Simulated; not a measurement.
# Mg6Pt2, r2SCAN: a self-consistent calculation at fixed positions

Program: an electronic-structure code (development build), plane waves with its own PAW datasets. The cell matches entry 1523605 of the Crystallography Open Database, at 0.987 times its volume per atom.

## Input

Lengths are in Å, energies in eV and positions fractional. Keys for the starting density, mixing and convergence are left out.

```yaml
crystal:
  lattice:
    - [4.557009, 0.0, 0.0]
    - [-2.278505, 3.946487, 0.0]
    - [0.0, 0.0, 8.285652]
  atoms:
    - { symbol: Mg, position: [0.0, 0.0, 0.25] }
    - { symbol: Mg, position: [0.0, 0.0, 0.75] }
    - { symbol: Pt, position: [0.3333, 0.6667, 0.25] }
    - { symbol: Pt, position: [0.6666, 0.3333, 0.75] }
    - { symbol: Mg, position: [0.3333, 0.6667, 0.583] }
    - { symbol: Mg, position: [0.6666, 0.3333, 0.083] }
    - { symbol: Mg, position: [0.3333, 0.6667, 0.917] }
    - { symbol: Mg, position: [0.6667, 0.3334, 0.417] }
kpoints:
  mp_grid: { grid: [5, 5, 2], shift: [0.0, 0.0, 0.5] }
magnetization:
  spin_polarized: false
scf:
  occupations: { method: methfessel_paxton, width: 0.022 }
  lower_state_search: "off"
hamiltonian:
  pseudopotentials: { kind: paw }
  xc: r2scan
basis:
  ecutwfc: 500
```

## Result

- Free energy: -36636.6705 eV per cell, -4579.5838 eV per atom (its zero depends on the PAW datasets)
- Energy extrapolated to zero smearing: -36636.6700 eV per cell
- Valence electrons: 96
- k-points at the start of the run: 25
- Spin: not polarised

Electrons near each atom are the smooth valence density's integral over a sphere (radii in Å: Mg 1.40, Pt 1.40). The spheres may overlap, only waves up to 11 Å⁻¹ are summed, and the values aren't ionic charges.

| Atom | Electrons |
|---|---|
| Mg 1 | 9.18 |
| Mg 2 | 9.18 |
| Pt 3 | 17.10 |
| Pt 4 | 17.10 |
| Mg 5 | 9.04 |
| Mg 6 | 9.04 |
| Mg 7 | 9.04 |
| Mg 8 | 9.04 |

Long-wave Fourier components of the smooth valence density, as the integral over the cell of the density times exp(-iG·r), in electrons:

| h k l | d, Å | Re | Im |
|---|---|---|---|
| 0 0 2 | 4.143 | -27.6 | 0.00 |
| 0 1 0 | 3.946 | -13.5 | 0.00 |
| 1 -1 0 | 3.946 | -13.5 | -0.01 |
| 1 0 0 | 3.946 | -13.5 | -0.01 |
| 0 1 1 | 3.563 | 8.61 | 0.00 |
| 0 1 -1 | 3.563 | -8.60 | 0.00 |
| 1 -1 1 | 3.563 | 8.60 | 0.00 |
| 1 -1 -1 | 3.563 | -8.60 | 0.00 |
| 1 0 1 | 3.563 | -8.60 | -0.01 |
| 1 0 -1 | 3.563 | 8.60 | 0.00 |
| 0 1 2 | 2.857 | -10.6 | 0.00 |
| 0 1 -2 | 2.857 | -10.6 | 0.00 |
| 1 -1 2 | 2.857 | -10.6 | 0.00 |
| 1 -1 -2 | 2.857 | -10.6 | 0.00 |

This state isn't known to be the ground state.
